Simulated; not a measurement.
# Sr2F8Cu2, a composed functional +U: a self-consistent calculation at fixed positions

Program: an electronic-structure code (development build), plane waves with its own PAW datasets. The cell is strained, with displaced atoms. It was generated, and needn't be a real material.

## Input

Lengths are in Å, energies in eV and positions fractional. Keys for the starting density, mixing and convergence are left out.

```yaml
crystal:
  lattice:
    - [0.035189, 5.675485, 0.012681]
    - [5.725169, 0.035189, -0.044772]
    - [2.922515, 2.843346, -5.409639]
  atoms:
    - { symbol: Sr, position: [0.225996, 0.223777, 0.514478] }
    - { symbol: Sr, position: [0.76204, 0.765969, 0.484536] }
    - { symbol: F, position: [0.77908, 0.289031, 0.7858] }
    - { symbol: F, position: [0.271894, 0.445997, 0.740542] }
    - { symbol: F, position: [0.506242, 0.956305, 0.751951] }
    - { symbol: F, position: [0.960524, 0.759301, 0.754127] }
    - { symbol: F, position: [0.727632, 0.547757, 0.222127] }
    - { symbol: F, position: [0.204128, 0.714467, 0.259363] }
    - { symbol: F, position: [0.009364, 0.20206, 0.259808] }
    - { symbol: F, position: [0.532957, 0.023776, 0.263664] }
    - { symbol: Cu, position: [0.480399, 0.001592, 0.005317] }
    - { symbol: Cu, position: [0.003066, 0.485775, 0.004074] }
kpoints:
  mp_grid: { grid: [4, 4, 4], shift: [0.0, 0.0, 0.0] }
magnetization:
  spin_polarized: false
scf:
  occupations: { method: fermi_dirac }
  lower_state_search: "off"
hamiltonian:
  pseudopotentials: { kind: paw }
  xc: { exchange: r2scan, correlation: pbesol }
  hubbard: { projectors: atomic, sites: [{ species: Cu, l: d, u_eff: 3.95 }] }
basis:
  ecutwfc: 500
```

## Result

- Free energy: -26895.8857 eV per cell, -2241.3238 eV per atom (its zero depends on the PAW datasets)
- Energy extrapolated to zero smearing: -26895.7558 eV per cell
- Valence electrons: 114
- k-points at the start of the run: 36
- Spin: not polarised

Electrons near each atom are the smooth valence density's integral over a sphere (radii in Å: Sr 1.40, F 0.96, Cu 1.40). The spheres may overlap, only waves up to 11 Å⁻¹ are summed, and the values aren't ionic charges.

| Atom | Electrons |
|---|---|
| Sr 1 | 7.95 |
| Sr 2 | 8.03 |
| F 3 | 6.75 |
| F 4 | 6.75 |
| F 5 | 6.78 |
| F 6 | 6.78 |
| F 7 | 6.76 |
| F 8 | 6.77 |
| F 9 | 6.80 |
| F 10 | 6.76 |
| Cu 11 | 19.27 |
| Cu 12 | 19.55 |

Eigenvalues of the Hubbard occupation matrices (for one spin):

- Cu 11 3d: 0.74 0.99 0.99 1.00 1.00
- Cu 12 3d: 0.73 0.99 0.99 1.00 1.00

Long-wave Fourier components of the smooth valence density, as the integral over the cell of the density times exp(-iG·r), in electrons:

| h k l | d, Å | Re | Im |
|---|---|---|---|
| 0 0 1 | 5.393 | 20.6 | -1.06 |
| 0 1 1 | 5.090 | -0.94 | -4.38 |
| 1 0 0 | 5.032 | 2.84 | 0.71 |
| 0 1 0 | 5.024 | 1.57 | -0.68 |
| 1 0 1 | 5.013 | -0.55 | -0.01 |
| 1 1 1 | 4.055 | -33.8 | -6.05 |
| 1 -1 0 | 4.005 | -34.5 | 0.94 |
| 1 1 2 | 3.253 | -37.5 | -1.06 |
| 1 -1 -1 | 3.238 | -39.0 | -3.34 |
| 1 1 0 | 3.229 | -41.9 | -2.27 |
| 1 -1 1 | 3.194 | -40.5 | -0.96 |
| 0 1 2 | 3.066 | 1.90 | 0.18 |
| 1 0 -1 | 3.043 | -1.07 | 1.43 |
| 1 0 2 | 3.031 | -2.46 | -2.74 |

This state isn't known to be the ground state.
